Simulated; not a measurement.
# Ti4ReSnB4, r2SCAN: a self-consistent calculation at fixed positions

Program: an electronic-structure code (development build), plane waves with its own PAW datasets. The cell is a crystal's, with a point defect. It was generated, and needn't be a real material.

## Input

Lengths are in Å, energies in eV and positions fractional. Keys for the starting density, mixing and convergence are left out.

```yaml
crystal:
  lattice:
    - [5.994413, 0.06548, -0.01843]
    - [0.06548, 6.270139, 0.01371]
    - [-0.009965, 0.007413, 3.297803]
  atoms:
    - { symbol: Ti, position: [0.167695, 0.670795, 0.520595] }
    - { symbol: Ti, position: [0.308048, 0.188073, 0.513103] }
    - { symbol: Ti, position: [0.833523, 0.317521, 0.498316] }
    - { symbol: Ti, position: [0.664996, 0.807264, 0.522365] }
    - { symbol: Re, position: [0.003477, 0.00572, 0.019652] }
    - { symbol: Sn, position: [0.488548, 0.497256, 0.977772] }
    - { symbol: B, position: [0.400883, 0.882501, 0.005199] }
    - { symbol: B, position: [0.120426, 0.415109, 0.989212] }
    - { symbol: B, position: [0.605618, 0.120056, 0.989527] }
    - { symbol: B, position: [0.898188, 0.623459, 0.985967] }
kpoints:
  mp_grid: { grid: [3, 3, 6], shift: [0.0, 0.0, 0.5] }
magnetization:
  spin_polarized: false
scf:
  occupations: { method: gaussian, width: 0.0494 }
  lower_state_search: "off"
hamiltonian:
  pseudopotentials: { kind: paw }
  xc: r2scan
basis:
  ecutwfc: 500
```

## Result

- Free energy: -27567.8970 eV per cell, -2756.7897 eV per atom (its zero depends on the PAW datasets)
- Energy extrapolated to zero smearing: -27567.8921 eV per cell
- Valence electrons: 89
- k-points at the start of the run: 27
- Spin: not polarised

Electrons near each atom are the smooth valence density's integral over a sphere (radii in Å: Ti 1.40, Re 1.40, Sn 1.40, B 1.15). The spheres may overlap, only waves up to 11 Å⁻¹ are summed, and the values aren't ionic charges.

| Atom | Electrons |
|---|---|
| Ti 1 | 11.26 |
| Ti 2 | 11.13 |
| Ti 3 | 11.06 |
| Ti 4 | 11.11 |
| Re 5 | 13.63 |
| Sn 6 | 12.76 |
| B 7 | 2.85 |
| B 8 | 3.04 |
| B 9 | 2.80 |
| B 10 | 2.93 |

Long-wave Fourier components of the smooth valence density, as its integral over the cell times exp(-iG·r), in electrons:

| h k l | d, Å | Re | Im |
|---|---|---|---|
| 0 1 0 | 6.269 | -0.98 | -0.43 |
| 1 0 0 | 5.993 | 2.13 | -2.10 |
| 1 1 0 | 4.379 | 8.57 | -0.42 |
| 1 -1 0 | 4.287 | 10.5 | 2.37 |
| 0 0 1 | 3.298 | -7.23 | 3.15 |
| 0 2 0 | 3.135 | -2.14 | -1.56 |
| 2 0 0 | 2.997 | 1.30 | -0.79 |
| 0 1 1 | 2.924 | -0.28 | -2.03 |
| 0 1 -1 | 2.913 | 2.21 | 2.14 |
| 1 0 -1 | 2.897 | -1.55 | 1.99 |
| 1 0 1 | 2.882 | -0.50 | -2.51 |
| 1 2 0 | 2.802 | -14.3 | -3.69 |
| 1 -2 0 | 2.753 | 15.1 | 0.21 |
| 2 1 0 | 2.726 | 17.1 | 0.36 |

This state isn't known to be the ground state.
